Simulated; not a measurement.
# O4Cu2Na2, PBE: a self-consistent calculation at fixed positions

Program: an electronic-structure code (development build), plane waves with its own PAW datasets. The cell is a known structure type with other elements put in, at an estimated volume. It was generated, and needn't be a real material.

## Input

Lengths are in Å, energies in eV and positions fractional. Keys for the starting density, mixing and convergence are left out.

```yaml
crystal:
  lattice:
    - [0.0, 2.93595469, 0.0]
    - [5.47155078, -2.93595368, 0.0]
    - [-0.72612471, 1.46797684, -5.37505535]
  atoms:
    - { symbol: O, position: [0.278, 0.3805, 0.205] }
    - { symbol: O, position: [0.278, 0.8805, 0.205] }
    - { symbol: O, position: [0.722, 0.1195, 0.795] }
    - { symbol: O, position: [0.722, 0.6195, 0.795] }
    - { symbol: Cu, position: [0.0, 0.0, 0.0], spin: 1, spin_axis: [-0.10512, 0.61924, -0.77813] }
    - { symbol: Cu, position: [0.0, 0.5, 0.0], spin: 1, spin_axis: [0.12996, 0.2401, 0.96201] }
    - { symbol: Na, position: [0.5, 0.25, 0.5] }
    - { symbol: Na, position: [0.5, 0.75, 0.5] }
kpoints:
  mp_grid: { grid: [7, 4, 4], shift: [0.0, 0.0, 0.0] }
magnetization:
  noncollinear: true
  spin_orbit: false
scf:
  occupations: { method: fermi_dirac }
hamiltonian:
  pseudopotentials: { kind: paw }
  xc: pbe
basis:
  ecutwfc: 420
```

## Result

- Free energy: -18489.8522 eV per cell, -2311.2315 eV per atom (its zero depends on the PAW datasets)
- Energy extrapolated to zero smearing: -18489.7921 eV per cell
- Valence electrons: 80
- k-points at the start of the run: 58
- Spin: spinor wavefunctions
- Total spin moment of the cell: about (0.1, 3.2, 0.7) μB

Electrons near each atom are the smooth valence density's integral over a sphere (radii in Å: O 0.95, Cu 1.40, Na 1.40). The spheres may overlap, only waves up to 11 Å⁻¹ are summed, and the values aren't ionic charges. The spin moments are the program's own, under a smooth weight round each atom that overlaps its neighbours', so an atom can show some of a neighbour's spin and they needn't add up to the total.

| Atom | Electrons | Spin moment (x, y, z), μB |
|---|---|---|
| O 1 | 5.58 | 0.01, 0.45, 0.10 |
| O 2 | 5.58 | 0.01, 0.45, 0.10 |
| O 3 | 5.58 | 0.01, 0.45, 0.10 |
| O 4 | 5.58 | 0.01, 0.45, 0.10 |
| Cu 5 | 18.86 | 0.02, 0.78, 0.17 |
| Cu 6 | 18.86 | 0.02, 0.78, 0.17 |
| Na 7 | 8.56 | 0.00, 0.04, 0.01 |
| Na 8 | 8.56 | 0.00, 0.04, 0.01 |

Long-wave Fourier components of the smooth valence density, as its integral over the cell times exp(-iG·r), in electrons:

| h k l | d, Å | Re | Im |
|---|---|---|---|
| 0 0 1 | 5.375 | 24.6 | 0.00 |
| 0 2 0 | 2.711 | 15.8 | 0.00 |
| 0 0 2 | 2.688 | 26.0 | 0.00 |
| 0 2 -1 | 2.562 | 24.2 | 0.00 |
| 1 0 0 | 2.547 | 11.4 | 0.00 |
| 1 -2 1 | 2.547 | 11.4 | 0.00 |
| 1 0 1 | 2.475 | 23.1 | 0.00 |
| 1 -2 0 | 2.475 | 23.1 | 0.00 |
| 0 2 1 | 2.300 | 50.6 | 0.00 |
| 1 0 -1 | 2.161 | 47.2 | 0.00 |
| 1 -2 2 | 2.161 | 47.1 | 0.00 |
| 0 2 -2 | 2.051 | 5.03 | 0.00 |
| 1 0 2 | 2.034 | 7.59 | 0.00 |
| 1 -2 -1 | 2.034 | 7.59 | 0.00 |

This state isn't known to be the ground state.
